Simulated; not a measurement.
# Al3La3Rh3, a composed functional: a self-consistent calculation at fixed positions

Program: an electronic-structure code (development build), plane waves with its own PAW datasets. The cell is a known structure type with other elements put in, at an estimated volume. It was generated, and needn't be a real material.

## Input

Lengths are in Å, energies in eV and positions fractional. Keys for the starting density, mixing and convergence are left out.

```yaml
crystal:
  lattice:
    - [3.641239, 6.306811, 0.0]
    - [-3.641239, 6.306811, 0.0]
    - [0.0, 0.0, 4.179434]
  atoms:
    - { symbol: Al, position: [0.2374, 0.7626, 0.0] }
    - { symbol: Al, position: [0.7626, 0.0, 0.0] }
    - { symbol: Al, position: [0.0, 0.2374, 0.0] }
    - { symbol: La, position: [0.5806, 0.4194, 0.5] }
    - { symbol: La, position: [0.4194, 0.0, 0.5] }
    - { symbol: La, position: [0.0, 0.5806, 0.5] }
    - { symbol: Rh, position: [0.0, 0.0, 0.5] }
    - { symbol: Rh, position: [0.3333, 0.3334, 0.0] }
    - { symbol: Rh, position: [0.6667, 0.6666, 0.0] }
kpoints:
  mp_grid: { grid: [3, 3, 4], shift: [0.0, 0.0, 0.0] }
magnetization:
  spin_polarized: false
scf:
  occupations: { method: fermi_dirac }
  lower_state_search: "off"
hamiltonian:
  pseudopotentials: { kind: paw }
  xc:
    exchange: { pbe: { weight: 1.0, kappa: 0.934, mu: 0.2228 } }
    correlation: lyp
basis:
  ecutwfc: 420
```

## Result

- Free energy: -39590.9038 eV per cell, -4398.9893 eV per atom (its zero depends on the PAW datasets)
- Energy extrapolated to zero smearing: -39590.7803 eV per cell
- Valence electrons: 93
- k-points at the start of the run: 12
- Spin: not polarised

Electrons near each atom are the smooth valence density's integral over a sphere (radii in Å: Al 1.40, La 1.40, Rh 1.40). The spheres may overlap, only waves up to 11 Å⁻¹ are summed, and the values aren't ionic charges.

| Atom | Electrons |
|---|---|
| Al 1 | 2.10 |
| Al 2 | 2.10 |
| Al 3 | 2.10 |
| La 4 | 8.34 |
| La 5 | 8.34 |
| La 6 | 8.34 |
| Rh 7 | 16.34 |
| Rh 8 | 16.34 |
| Rh 9 | 16.34 |

Long-wave Fourier components of the smooth valence density, as the integral over the cell of the density times exp(-iG·r), in electrons:

| h k l | d, Å | Re | Im |
|---|---|---|---|
| 1 0 0 | 6.307 | -3.88 | 0.00 |
| 1 1 0 | 6.307 | -3.88 | 0.00 |
| 0 1 0 | 6.307 | -3.90 | 0.00 |
| 0 0 1 | 4.179 | -1.47 | 0.00 |
| 2 1 0 | 3.641 | 29.8 | 7.93 |
| 1 -1 0 | 3.641 | 29.8 | -7.93 |
| 1 2 0 | 3.641 | 29.8 | -7.93 |
| 1 0 1 | 3.484 | -19.4 | 0.00 |
| 1 0 -1 | 3.484 | -19.4 | 0.00 |
| 1 1 1 | 3.484 | -19.4 | 0.00 |
| 1 1 -1 | 3.484 | -19.4 | 0.00 |
| 0 1 1 | 3.484 | -19.4 | 0.00 |
| 0 1 -1 | 3.484 | -19.4 | 0.00 |
| 2 0 0 | 3.153 | 8.36 | 0.00 |

This state isn't known to be the ground state.
